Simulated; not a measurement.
# La2Pt2Sb2, PBE: a self-consistent calculation at fixed positions

Program: an electronic-structure code (development build), plane waves with its own PAW datasets. The cell is a known structure type with other elements put in, then strained and with its atoms displaced. It was generated, and needn't be a real material.

## Input

Lengths are in Å, energies in eV and positions fractional. Keys for the starting density, mixing and convergence are left out.

```yaml
crystal:
  lattice:
    - [4.636201, -0.029125, 0.023574]
    - [-2.343323, 4.058634, 0.003511]
    - [0.043113, 0.032306, 8.437063]
  atoms:
    - { symbol: La, position: [0.048708, 0.011137, 0.98806] }
    - { symbol: La, position: [0.05846, 0.033518, 0.513742] }
    - { symbol: Pt, position: [0.375681, 0.693673, 0.247272] }
    - { symbol: Pt, position: [0.667412, 0.334187, 0.768097] }
    - { symbol: Sb, position: [0.333176, 0.669175, 0.773637] }
    - { symbol: Sb, position: [0.725303, 0.327669, 0.290745] }
kpoints:
  mp_grid: { grid: [5, 5, 2], shift: [0.0, 0.5, 0.0] }
magnetization:
  spin_polarized: false
scf:
  occupations: { method: gaussian, width: 0.265 }
  lower_state_search: "off"
hamiltonian:
  pseudopotentials: { kind: paw }
  xc: pbe
basis:
  ecutwfc: 420
```

## Result

- Free energy: -50521.7199 eV per cell, -8420.2867 eV per atom (its zero depends on the PAW datasets)
- Energy extrapolated to zero smearing: -50521.6907 eV per cell
- Valence electrons: 88
- k-points at the start of the run: 26
- Spin: not polarised

Electrons near each atom are the smooth valence density's integral over a sphere (radii in Å: La 1.40, Pt 1.40, Sb 1.40). The spheres may overlap, only waves up to 11 Å⁻¹ are summed, and the values aren't ionic charges.

| Atom | Electrons |
|---|---|
| La 1 | 8.17 |
| La 2 | 8.16 |
| Pt 3 | 16.98 |
| Pt 4 | 17.04 |
| Sb 5 | 13.33 |
| Sb 6 | 13.27 |

Long-wave Fourier components of the smooth valence density, as the integral over the cell of the density times exp(-iG·r), in electrons:

| h k l | d, Å | Re | Im |
|---|---|---|---|
| 0 0 1 | 8.437 | 0.75 | 1.68 |
| 0 0 2 | 4.218 | -35.4 | 11.3 |
| 1 -1 0 | 4.044 | -15.1 | 1.07 |
| 0 1 0 | 4.044 | -10.2 | -0.76 |
| 1 0 0 | 4.000 | -12.3 | -0.43 |
| 0 1 1 | 3.658 | 5.14 | 1.95 |
| 1 -1 1 | 3.654 | 8.48 | 3.94 |
| 1 -1 -1 | 3.639 | -7.59 | -1.11 |
| 0 1 -1 | 3.636 | -5.52 | 4.77 |
| 1 0 1 | 3.632 | -2.10 | -2.50 |
| 1 0 -1 | 3.597 | -0.12 | -2.51 |
| 0 1 2 | 2.930 | 27.8 | -7.04 |
| 1 -1 2 | 2.927 | 30.0 | -10.6 |
| 1 0 2 | 2.921 | 20.6 | -7.15 |

This state isn't known to be the ground state.
